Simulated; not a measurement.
# O2Se2La2Cu2, LDA with spin-orbit coupling: a self-consistent calculation at fixed positions

Program: an electronic-structure code (development build), plane waves with its own PAW datasets. The cell is a known structure type with other elements put in, then strained and with its atoms displaced. It was generated, and needn't be a real material.

## Input

Lengths are in Å, energies in eV and positions fractional. Keys for the starting density, mixing and convergence are left out.

```yaml
crystal:
  lattice:
    - [4.217757, -0.062911, -0.006656]
    - [-0.062911, 4.307543, 0.031327]
    - [-0.014186, 0.06677, 8.559142]
  atoms:
    - { symbol: O, position: [0.267225, 0.742512, 0.013488] }
    - { symbol: O, position: [0.703849, 0.252445, 0.978617] }
    - { symbol: Se, position: [0.315386, 0.289401, 0.647542] }
    - { symbol: Se, position: [0.787491, 0.781513, 0.343338] }
    - { symbol: La, position: [0.199516, 0.22122, 0.115299] }
    - { symbol: La, position: [0.786238, 0.771729, 0.859517] }
    - { symbol: Cu, position: [0.337254, 0.736321, 0.501529], spin: 1, spin_axis: [-0.00166, 0.0078, 0.99997] }
    - { symbol: Cu, position: [0.75165, 0.282272, 0.514047], spin: 1, spin_axis: [-0.00166, 0.0078, 0.99997] }
kpoints:
  mp_grid: { grid: [4, 4, 2], shift: [0.5, 0.0, 0.5] }
magnetization:
  noncollinear: true
  spin_orbit: true
scf:
  occupations: { method: methfessel_paxton, width: 0.0305 }
hamiltonian:
  pseudopotentials: { kind: paw_fr }
  xc: lda
basis:
  ecutwfc: 420
```

## Result

- Free energy: -37161.6162 eV per cell, -4645.2020 eV per atom (its zero depends on the PAW datasets)
- Energy extrapolated to zero smearing: -37161.6162 eV per cell
- Valence electrons: 104
- k-points at the start of the run: 32
- Spin: spinor wavefunctions, with every site's spin moment under 0.01 μB

Electrons near each atom are the smooth valence density's integral over a sphere (radii in Å: O 0.95, Se 1.40, La 1.40, Cu 1.40). The spheres may overlap, only waves up to 11 Å⁻¹ are summed, and the values aren't ionic charges.

| Atom | Electrons |
|---|---|
| O 1 | 5.65 |
| O 2 | 5.65 |
| Se 3 | 15.29 |
| Se 4 | 15.11 |
| La 5 | 8.24 |
| La 6 | 8.19 |
| Cu 7 | 18.67 |
| Cu 8 | 18.71 |

Long-wave Fourier components of the smooth valence density, as its integral over the cell times exp(-iG·r), in electrons:

| h k l | d, Å | Re | Im |
|---|---|---|---|
| 0 0 1 | 8.558 | -29.3 | 2.58 |
| 0 1 0 | 4.306 | -3.69 | 0.47 |
| 0 0 2 | 4.279 | 33.9 | -3.29 |
| 1 0 0 | 4.216 | -9.29 | 3.10 |
| 0 1 1 | 3.870 | 20.3 | -5.38 |
| 0 1 -1 | 3.823 | -8.33 | 4.45 |
| 1 0 -1 | 3.787 | 0.48 | 3.96 |
| 1 0 1 | 3.778 | 18.7 | -9.69 |
| 0 1 2 | 3.058 | -33.2 | 3.02 |
| 1 -1 0 | 3.058 | -5.01 | 3.22 |
| 0 1 -2 | 3.013 | 23.7 | -6.82 |
| 1 0 -2 | 3.008 | 17.7 | -6.92 |
| 1 0 2 | 2.999 | -35.6 | 5.11 |
| 1 1 0 | 2.969 | 10.5 | 2.13 |

This state isn't known to be the ground state.
